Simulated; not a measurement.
# Mg8Eu4B, PBE: a self-consistent calculation at fixed positions

Program: an electronic-structure code (development build), plane waves with its own PAW datasets. The cell is a crystal's, with a point defect. It was generated, and needn't be a real material.

## Input

Lengths are in Å, energies in eV and positions fractional. Keys for the starting density, mixing and convergence are left out.

```yaml
crystal:
  lattice:
    - [3.222881, 5.583105, 0.021722]
    - [-3.217646, 5.580082, 0.01962]
    - [0.003397, 0.038571, 10.361165]
  atoms:
    - { symbol: Mg, position: [0.864542, 0.806673, 0.249967] }
    - { symbol: Mg, position: [0.170459, 0.665559, 0.744827] }
    - { symbol: Mg, position: [0.345785, 0.839532, 0.249046] }
    - { symbol: Mg, position: [0.182555, 0.14053, 0.758408] }
    - { symbol: Mg, position: [0.827173, 0.316973, 0.254081] }
    - { symbol: Mg, position: [0.676891, 0.161788, 0.770594] }
    - { symbol: Eu, position: [0.318768, 0.360373, 0.050358] }
    - { symbol: Eu, position: [0.680204, 0.663307, 0.568583] }
    - { symbol: Eu, position: [0.319409, 0.326421, 0.431857] }
    - { symbol: Eu, position: [0.663625, 0.664729, 0.932721] }
    - { symbol: Mg, position: [0.992672, 0.003603, 0.00449] }
    - { symbol: Mg, position: [0.999683, 0.017598, 0.494813] }
    - { symbol: B, position: [0.036212, 0.999066, 0.166488] }
kpoints:
  mp_grid: { grid: [3, 3, 2], shift: [0.0, 0.0, 0.5] }
magnetization:
  spin_polarized: false
scf:
  occupations: { method: fermi_dirac }
  lower_state_search: "off"
hamiltonian:
  pseudopotentials: { kind: paw }
  xc: pbe
basis:
  ecutwfc: 420
```

## Result

- Free energy: -50581.3367 eV per cell, -3890.8721 eV per atom (its zero depends on the PAW datasets)
- Energy extrapolated to zero smearing: -50579.4352 eV per cell
- Valence electrons: 151
- k-points at the start of the run: 9
- Spin: not polarised

Electrons near each atom are the smooth valence density's integral over a sphere (radii in Å: Mg 1.40, Eu 1.40, B 1.15). The spheres may overlap, only waves up to 11 Å⁻¹ are summed, and the values aren't ionic charges.

| Atom | Electrons |
|---|---|
| Mg 1 | 8.97 |
| Mg 2 | 8.83 |
| Mg 3 | 9.17 |
| Mg 4 | 8.84 |
| Mg 5 | 9.10 |
| Mg 6 | 8.84 |
| Eu 7 | 14.67 |
| Eu 8 | 14.67 |
| Eu 9 | 14.66 |
| Eu 10 | 14.69 |
| Mg 11 | 9.46 |
| Mg 12 | 8.81 |
| B 13 | 3.03 |

Long-wave Fourier components of the smooth valence density, as its integral over the cell times exp(-iG·r), in electrons:

| h k l | d, Å | Re | Im |
|---|---|---|---|
| 0 0 1 | 10.361 | 3.38 | -1.55 |
| 1 1 0 | 5.582 | 1.30 | -1.73 |
| 1 0 0 | 5.581 | 4.17 | -1.58 |
| 0 1 0 | 5.576 | 0.39 | 0.65 |
| 0 0 2 | 5.181 | 2.03 | 2.92 |
| 1 1 1 | 4.929 | 7.36 | -0.14 |
| 1 0 1 | 4.922 | -4.93 | -5.08 |
| 0 1 1 | 4.917 | -3.61 | -1.06 |
| 1 0 -1 | 4.905 | 3.54 | 4.26 |
| 0 1 -1 | 4.904 | 3.61 | 2.16 |
| 1 1 -1 | 4.899 | 1.22 | 5.10 |
| 1 1 2 | 3.811 | -11.6 | -1.40 |
| 1 0 2 | 3.805 | -7.60 | -4.42 |
| 0 1 2 | 3.801 | -5.45 | -2.76 |

This state isn't known to be the ground state.
